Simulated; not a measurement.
# Cs2Lu6Se4, r2SCAN: a self-consistent calculation at fixed positions

Program: an electronic-structure code (development build), plane waves with its own PAW datasets. The cell is a known structure type with other elements put in, at an estimated volume. It was generated, and needn't be a real material.

## Input

Lengths are in Å, energies in eV and positions fractional. Keys for the starting density, mixing and convergence are left out.

```yaml
crystal:
  lattice:
    - [0.0, 4.53018, 0.0]
    - [8.539098, -2.26509, 0.0]
    - [3.567631, 0.0, -8.566467]
  atoms:
    - { symbol: Cs, position: [0.1369, 0.2738, 0.9542] }
    - { symbol: Cs, position: [0.8631, 0.7262, 0.0458] }
    - { symbol: Lu, position: [0.5903, 0.1806, 0.3615] }
    - { symbol: Lu, position: [0.4097, 0.8194, 0.6385] }
    - { symbol: Se, position: [0.522, 0.044, 0.7704] }
    - { symbol: Se, position: [0.478, 0.956, 0.2296] }
    - { symbol: Lu, position: [0.0566, 0.1132, 0.6005] }
    - { symbol: Lu, position: [0.9434, 0.8868, 0.3995] }
    - { symbol: Se, position: [0.1945, 0.389, 0.3152] }
    - { symbol: Se, position: [0.8055, 0.611, 0.6848] }
    - { symbol: Lu, position: [0.6891, 0.3782, 0.5585] }
    - { symbol: Lu, position: [0.3109, 0.6218, 0.4415] }
kpoints:
  mp_grid: { grid: [4, 3, 2], shift: [0.5, 0.0, 0.0] }
magnetization:
  spin_polarized: false
scf:
  occupations: { method: fermi_dirac }
  lower_state_search: "off"
hamiltonian:
  pseudopotentials: { kind: paw }
  xc: r2scan
basis:
  ecutwfc: 500
```

## Result

- Free energy: -121754.3024 eV per cell, -10146.1919 eV per atom (its zero depends on the PAW datasets)
- Energy extrapolated to zero smearing: -121754.1421 eV per cell
- Valence electrons: 232
- k-points at the start of the run: 12
- Spin: not polarised

Electrons near each atom are the smooth valence density's integral over a sphere (radii in Å: Cs 1.40, Lu 1.40, Se 1.40). The spheres may overlap, only waves up to 11 Å⁻¹ are summed, and the values aren't ionic charges.

| Atom | Electrons |
|---|---|
| Cs 1 | 6.71 |
| Cs 2 | 6.71 |
| Lu 3 | 23.16 |
| Lu 4 | 23.16 |
| Se 5 | 15.29 |
| Se 6 | 15.29 |
| Lu 7 | 23.20 |
| Lu 8 | 23.20 |
| Se 9 | 15.22 |
| Se 10 | 15.22 |
| Lu 11 | 23.18 |
| Lu 12 | 23.18 |

Long-wave Fourier components of the smooth valence density, as its integral over the cell times exp(-iG·r), in electrons:

| h k l | d, Å | Re | Im |
|---|---|---|---|
| 0 0 1 | 8.566 | -106 | 0.00 |
| 0 1 0 | 7.883 | 25.2 | 0.00 |
| 0 1 1 | 7.386 | -7.13 | 0.00 |
| 0 1 -1 | 4.932 | 8.87 | 0.00 |
| 0 1 2 | 4.573 | -15.5 | 0.00 |
| 1 0 0 | 4.354 | -21.7 | 0.00 |
| 1 -1 0 | 4.354 | -21.7 | 0.00 |
| 0 0 2 | 4.283 | 1.24 | 0.00 |
| 0 2 1 | 4.255 | 23.8 | 0.00 |
| 1 0 1 | 4.059 | -7.74 | 0.00 |
| 1 -1 -1 | 4.059 | -7.73 | 0.00 |
| 0 2 0 | 3.941 | -0.39 | 0.00 |
| 1 0 -1 | 3.725 | 15.8 | 0.00 |
| 1 -1 1 | 3.725 | 15.8 | 0.00 |

This state isn't known to be the ground state.
